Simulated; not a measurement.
# NiAl2, a composed functional: a self-consistent calculation at fixed positions

Program: an electronic-structure code (development build), plane waves with its own PAW datasets. The cell is a known structure type with other elements put in, then strained and with its atoms displaced. It was generated, and needn't be a real material.

## Input

Lengths are in Å, energies in eV and positions fractional. Keys for the starting density, mixing and convergence are left out.

```yaml
crystal:
  lattice:
    - [0.024632, 2.865041, 2.792176]
    - [2.853486, 0.040872, 2.775936]
    - [2.847934, 2.843249, 0.046424]
  atoms:
    - { symbol: Ni, position: [0.97166, 0.012312, 0.009287] }
    - { symbol: Al, position: [0.253618, 0.25347, 0.222697] }
    - { symbol: Al, position: [0.761896, 0.743979, 0.730598] }
kpoints:
  mp_grid: { grid: [6, 6, 6], shift: [0.0, 0.0, 0.5] }
magnetization:
  spin_polarized: true
scf:
  occupations: { method: fermi_dirac }
hamiltonian:
  pseudopotentials: { kind: paw }
  xc: { exchange: r2scan, correlation: pbe }
basis:
  ecutwfc: 500
```

## Result

- Free energy: -6926.5566 eV per cell, -2308.8522 eV per atom (its zero depends on the PAW datasets)
- Energy extrapolated to zero smearing: -6926.5387 eV per cell
- Valence electrons: 24
- k-points at the start of the run: 108
- Spin: collinear, with every site's spin moment under 0.01 μB

Electrons near each atom are the smooth valence density's integral over a sphere (radii in Å: Ni 1.38, Al 1.40). The spheres may overlap, only waves up to 11 Å⁻¹ are summed, and the values aren't ionic charges.

| Atom | Electrons |
|---|---|
| Ni 1 | 18.12 |
| Al 2 | 2.35 |
| Al 3 | 2.37 |

Long-wave Fourier components of the smooth valence density, as its integral over the cell times exp(-iG·r), in electrons:

| h k l | d, Å | Re | Im |
|---|---|---|---|
| 1 1 1 | 3.288 | 14.2 | 0.59 |
| 1 0 0 | 3.250 | 14.0 | 2.55 |
| 0 1 0 | 3.225 | 14.0 | -1.11 |
| 0 0 1 | 3.216 | 14.1 | -0.85 |
| 0 1 1 | 2.838 | 12.4 | -1.96 |
| 1 0 1 | 2.833 | 12.4 | 1.52 |
| 1 1 0 | 2.760 | 12.4 | 1.36 |
| 1 1 2 | 2.012 | 10.2 | -0.23 |
| 2 1 1 | 2.000 | 9.87 | 2.25 |
| 1 -1 0 | 1.999 | 9.79 | 2.64 |
| 1 2 1 | 1.989 | 10.1 | -0.39 |
| 1 0 -1 | 1.968 | 9.71 | 2.46 |
| 0 1 -1 | 1.955 | 9.91 | -0.16 |
| 2 1 2 | 1.720 | 8.88 | 1.46 |

This state isn't known to be the ground state.
